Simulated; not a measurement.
# Cr2O2Br2, r2SCAN +U: a self-consistent calculation at fixed positions

Program: an electronic-structure code (development build), plane waves with its own PAW datasets. The cell is strained, with displaced atoms. It was generated, and needn't be a real material.

## Input

Lengths are in Å, energies in eV and positions fractional. Keys for the starting density, mixing and convergence are left out.

```yaml
crystal:
  lattice:
    - [3.737384, -0.060563, 0.017486]
    - [-0.05067, 3.213103, -0.033698]
    - [0.037841, -0.087163, 8.443263]
  atoms:
    - { symbol: Cr, position: [0.232429, 0.234962, 0.105718] }
    - { symbol: Cr, position: [0.746973, 0.738523, 0.895973] }
    - { symbol: O, position: [0.241861, 0.76601, 0.967237] }
    - { symbol: O, position: [0.744549, 0.250352, 0.045748] }
    - { symbol: Br, position: [0.257444, 0.761736, 0.312552] }
    - { symbol: Br, position: [0.742149, 0.246592, 0.683414] }
kpoints:
  mp_grid: { grid: [5, 6, 2], shift: [0.0, 0.0, 0.0] }
magnetization:
  spin_polarized: true
scf:
  occupations: { method: methfessel_paxton, width: 0.1904 }
hamiltonian:
  pseudopotentials: { kind: paw }
  xc: r2scan
  hubbard:
    projectors: all-electron-ortho-atomic
    sites: [{ species: Cr, l: d, u_eff: 1.95 }]
basis:
  ecutwfc: 500
```

## Result

- Free energy: -13491.0975 eV per cell, -2248.5163 eV per atom (its zero depends on the PAW datasets)
- Energy extrapolated to zero smearing: -13491.0975 eV per cell
- Valence electrons: 54
- k-points at the start of the run: 32
- Spin: collinear
- Total spin moment of the cell: about 6.0 μB

Electrons near each atom are the smooth valence density's integral over a sphere (radii in Å: Cr 1.40, O 0.95, Br 1.40). The spheres may overlap, only waves up to 11 Å⁻¹ are summed, and the values aren't ionic charges. The spin moments are the program's own, from other spheres that don't overlap.

| Atom | Electrons | Spin moment, μB |
|---|---|---|
| Cr 1 | 14.12 | 2.37 |
| Cr 2 | 13.80 | 2.46 |
| O 3 | 5.86 | 0.00 |
| O 4 | 5.83 | -0.01 |
| Br 5 | 6.28 | -0.01 |
| Br 6 | 6.24 | -0.02 |

Long-wave Fourier components of the smooth valence density, as its integral over the cell times exp(-iG·r), in electrons:

| h k l | d, Å | Re | Im |
|---|---|---|---|
| 0 0 1 | 8.442 | 26.9 | -0.65 |
| 0 0 2 | 4.221 | 8.40 | -0.97 |
| 1 0 0 | 3.736 | 0.67 | 0.05 |
| 1 0 1 | 3.427 | -15.4 | -0.77 |
| 1 0 -1 | 3.405 | 17.2 | 0.64 |
| 0 1 0 | 3.211 | 0.99 | -0.01 |
| 0 1 -1 | 3.022 | 8.65 | 1.20 |
| 0 1 1 | 2.981 | -7.68 | -0.79 |
| 0 0 3 | 2.814 | 4.02 | -0.49 |
| 1 0 2 | 2.810 | -9.12 | -0.98 |
| 1 0 -2 | 2.785 | 10.0 | 0.88 |
| 0 1 -2 | 2.582 | 23.2 | 1.50 |
| 0 1 2 | 2.531 | -22.2 | -0.68 |
| 1 -1 0 | 2.474 | 4.73 | -1.16 |

This state isn't known to be the ground state.
